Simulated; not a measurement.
# Hf4C4, PBE: a self-consistent calculation at fixed positions

Program: an electronic-structure code (development build), plane waves with its own PAW datasets. The cell is strained, with displaced atoms. It was generated, and needn't be a real material.

## Input

Lengths are in Å, energies in eV and positions fractional. Keys for the starting density, mixing and convergence are left out.

```yaml
crystal:
  lattice:
    - [-2.199985, -0.062596, 2.195868]
    - [2.167659, -4.54056, 2.288733]
    - [2.226914, 4.474623, 2.097605]
  atoms:
    - { symbol: Hf, position: [0.003602, 0.010174, 0.022084] }
    - { symbol: Hf, position: [0.980159, 0.479378, 0.479338] }
    - { symbol: Hf, position: [0.548453, 0.000601, 0.493938] }
    - { symbol: Hf, position: [0.503732, 0.506008, 0.991485] }
    - { symbol: C, position: [0.00271, 0.252166, 0.756759] }
    - { symbol: C, position: [0.997648, 0.754299, 0.269324] }
    - { symbol: C, position: [0.4678, 0.239253, 0.23028] }
    - { symbol: C, position: [0.476778, 0.74528, 0.744243] }
kpoints:
  mp_grid: { grid: [6, 4, 4], shift: [0.5, 0.5, 0.5] }
magnetization:
  spin_polarized: false
scf:
  occupations: { method: fermi_dirac, width: 0.1455 }
  lower_state_search: "off"
hamiltonian:
  pseudopotentials: { kind: paw }
  xc: pbe
basis:
  ecutwfc: 420
```

## Result

- Free energy: -63893.4035 eV per cell, -7986.6754 eV per atom (its zero depends on the PAW datasets)
- Energy extrapolated to zero smearing: -63893.3599 eV per cell
- Valence electrons: 120
- k-points at the start of the run: 48
- Spin: not polarised

Electrons near each atom are the smooth valence density's integral over a sphere (radii in Å: Hf 1.40, C 1.06). The spheres may overlap, only waves up to 11 Å⁻¹ are summed, and the values aren't ionic charges.

| Atom | Electrons |
|---|---|
| Hf 1 | 24.86 |
| Hf 2 | 24.73 |
| Hf 3 | 24.81 |
| Hf 4 | 24.71 |
| C 5 | 4.11 |
| C 6 | 4.18 |
| C 7 | 4.30 |
| C 8 | 3.99 |

Long-wave Fourier components of the smooth valence density, as its integral over the cell times exp(-iG·r), in electrons:

| h k l | d, Å | Re | Im |
|---|---|---|---|
| 0 1 0 | 5.163 | 0.35 | -3.55 |
| 0 0 1 | 5.062 | -0.01 | -5.55 |
| 0 1 -1 | 4.504 | 0.06 | 3.85 |
| 1 0 0 | 3.107 | 0.77 | 6.72 |
| 0 1 1 | 3.104 | -0.92 | -1.11 |
| 0 2 -1 | 2.726 | 0.11 | -3.34 |
| 1 1 0 | 2.687 | 0.92 | -1.54 |
| 0 1 -2 | 2.681 | 0.54 | 6.62 |
| 1 0 -1 | 2.677 | -1.29 | -2.29 |
| 1 -1 0 | 2.638 | 0.86 | 5.65 |
| 1 0 1 | 2.619 | -0.65 | -11.2 |
| 1 1 -1 | 2.606 | 53.6 | -5.26 |
| 0 2 0 | 2.581 | 53.7 | 0.48 |
| 0 0 2 | 2.531 | 52.4 | 2.57 |

This state isn't known to be the ground state.
